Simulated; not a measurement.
# Fe2Cl4, r2SCAN: a self-consistent calculation at fixed positions

Program: an electronic-structure code (development build), plane waves with its own PAW datasets. The cell is strained, with displaced atoms. It was generated, and needn't be a real material.

## Input

Lengths are in Å, energies in eV and positions fractional. Keys for the starting density, mixing and convergence are left out.

```yaml
crystal:
  lattice:
    - [5.285068, 3.204331, -0.003826]
    - [-1.743522, 3.172864, -0.060415]
    - [1.807899, 0.980863, 6.187101]
  atoms:
    - { symbol: Fe, position: [0.996393, 0.984884, 0.003724], spin: 4.0 }
    - { symbol: Fe, position: [0.491701, 0.491679, 0.008738], spin: 4.0 }
    - { symbol: Cl, position: [0.248004, 0.496047, 0.740346] }
    - { symbol: Cl, position: [0.752345, 0.992561, 0.753171] }
    - { symbol: Cl, position: [0.247099, 0.008378, 0.2535] }
    - { symbol: Cl, position: [0.746947, 0.509132, 0.247989] }
kpoints:
  mp_grid: { grid: [3, 5, 3], shift: [0.0, 0.0, 0.5] }
magnetization:
  spin_polarized: true
scf:
  occupations: { method: fermi_dirac }
hamiltonian:
  pseudopotentials: { kind: paw }
  xc: r2scan
basis:
  ecutwfc: 500
```

## Result

- Free energy: -13311.9194 eV per cell, -2218.6532 eV per atom (its zero depends on the PAW datasets)
- Energy extrapolated to zero smearing: -13311.9129 eV per cell
- Valence electrons: 60
- k-points at the start of the run: 23
- Spin: collinear
- Total spin moment of the cell: about 8.0 μB

Electrons near each atom are the smooth valence density's integral over a sphere (radii in Å: Fe 1.40, Cl 1.28). The spheres may overlap, only waves up to 11 Å⁻¹ are summed, and the values aren't ionic charges. The spin moments are the program's own, from other spheres that don't overlap.

| Atom | Electrons | Spin moment, μB |
|---|---|---|
| Fe 1 | 14.84 | 3.61 |
| Fe 2 | 14.82 | 3.62 |
| Cl 3 | 6.19 | 0.12 |
| Cl 4 | 6.20 | 0.12 |
| Cl 5 | 6.21 | 0.12 |
| Cl 6 | 6.22 | 0.12 |

Long-wave Fourier components of the smooth valence density, as the integral over the cell of the density times exp(-iG·r), in electrons:

| h k l | d, Å | Re | Im |
|---|---|---|---|
| 0 0 1 | 6.186 | 28.4 | -1.10 |
| 1 0 0 | 5.859 | 0.17 | -0.41 |
| 1 0 1 | 5.140 | -0.01 | 0.83 |
| 1 0 -1 | 3.709 | 0.07 | -0.37 |
| 0 1 0 | 3.616 | -0.03 | 0.65 |
| 1 0 2 | 3.181 | -0.44 | 0.40 |
| 0 1 -1 | 3.167 | 0.15 | 0.14 |
| 1 1 0 | 3.149 | 22.4 | 2.56 |
| 0 0 2 | 3.093 | 8.34 | -2.04 |
| 0 1 1 | 3.078 | 0.17 | 0.88 |
| 2 0 1 | 3.046 | 22.5 | 0.82 |
| 1 -1 0 | 3.010 | 23.2 | -0.81 |
| 1 1 1 | 2.982 | 8.55 | 1.54 |
| 1 -1 1 | 2.933 | 8.71 | -2.05 |

This state isn't known to be the ground state.
